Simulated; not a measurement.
# W5B6Co2, PBE: a self-consistent calculation at fixed positions

Program: an electronic-structure code (development build), plane waves with its own PAW datasets. The cell is a crystal's, with a point defect. It was generated, and needn't be a real material.

## Input

Lengths are in Å, energies in eV and positions fractional. Keys for the starting density, mixing and convergence are left out.

```yaml
crystal:
  lattice:
    - [3.134355, -0.004445, -0.006922]
    - [1.573076, -4.159572, -0.007969]
    - [0.023404, -0.011486, -10.641281]
  atoms:
    - { symbol: W, position: [0.194457, 0.572965, 0.878454] }
    - { symbol: W, position: [0.804453, 0.372694, 0.402457] }
    - { symbol: W, position: [0.822581, 0.414469, 0.119697] }
    - { symbol: W, position: [0.259193, 0.580513, 0.605487] }
    - { symbol: B, position: [0.877458, 0.168359, 0.888302] }
    - { symbol: B, position: [0.091811, 0.76633, 0.381708] }
    - { symbol: B, position: [0.153893, 0.789849, 0.103457] }
    - { symbol: B, position: [0.990013, 0.133974, 0.60705] }
    - { symbol: W, position: [0.44946, 0.988556, 0.23075] }
    - { symbol: B, position: [0.795436, 0.371132, 0.753859] }
    - { symbol: B, position: [0.247324, 0.554782, 0.249185] }
    - { symbol: Co, position: [0.492144, 0.040943, 0.002316] }
    - { symbol: Co, position: [0.496031, 0.028867, 0.496467] }
kpoints:
  mp_grid: { grid: [6, 4, 2], shift: [0.0, 0.0, 0.5] }
magnetization:
  spin_polarized: false
scf:
  occupations: { method: fermi_dirac }
  lower_state_search: "off"
hamiltonian:
  pseudopotentials: { kind: paw }
  xc: pbe
basis:
  ecutwfc: 420
```

## Result

- Free energy: -63111.2323 eV per cell, -4854.7102 eV per atom (its zero depends on the PAW datasets)
- Energy extrapolated to zero smearing: -63111.1267 eV per cell
- Valence electrons: 122
- k-points at the start of the run: 24
- Spin: not polarised

Electrons near each atom are the smooth valence density's integral over a sphere (radii in Å: W 1.40, B 1.15, Co 1.39). The spheres may overlap, only waves up to 11 Å⁻¹ are summed, and the values aren't ionic charges.

| Atom | Electrons |
|---|---|
| W 1 | 12.57 |
| W 2 | 12.96 |
| W 3 | 13.17 |
| W 4 | 12.60 |
| B 5 | 3.26 |
| B 6 | 3.33 |
| B 7 | 3.54 |
| B 8 | 3.19 |
| W 9 | 13.21 |
| B 10 | 3.32 |
| B 11 | 3.72 |
| Co 12 | 17.70 |
| Co 13 | 17.87 |

Long-wave Fourier components of the smooth valence density, as its integral over the cell times exp(-iG·r), in electrons:

| h k l | d, Å | Re | Im |
|---|---|---|---|
| 0 0 1 | 10.641 | -0.23 | -13.1 |
| 0 0 2 | 5.321 | 24.5 | -2.61 |
| 0 1 0 | 4.157 | 5.06 | -8.72 |
| 0 1 1 | 3.875 | -5.13 | -9.50 |
| 0 1 -1 | 3.869 | 6.47 | 10.1 |
| 0 0 3 | 3.547 | -8.48 | 5.97 |
| 0 1 2 | 3.279 | 18.4 | -7.82 |
| 0 1 -2 | 3.272 | 14.6 | -5.74 |
| 1 1 0 | 2.936 | -17.5 | 1.59 |
| 1 0 0 | 2.930 | -19.7 | -4.77 |
| 1 1 1 | 2.833 | -19.4 | 8.29 |
| 1 0 1 | 2.827 | 11.1 | 5.03 |
| 1 1 -1 | 2.826 | 10.5 | -6.93 |
| 1 0 -1 | 2.823 | -8.94 | -5.58 |

This state isn't known to be the ground state.
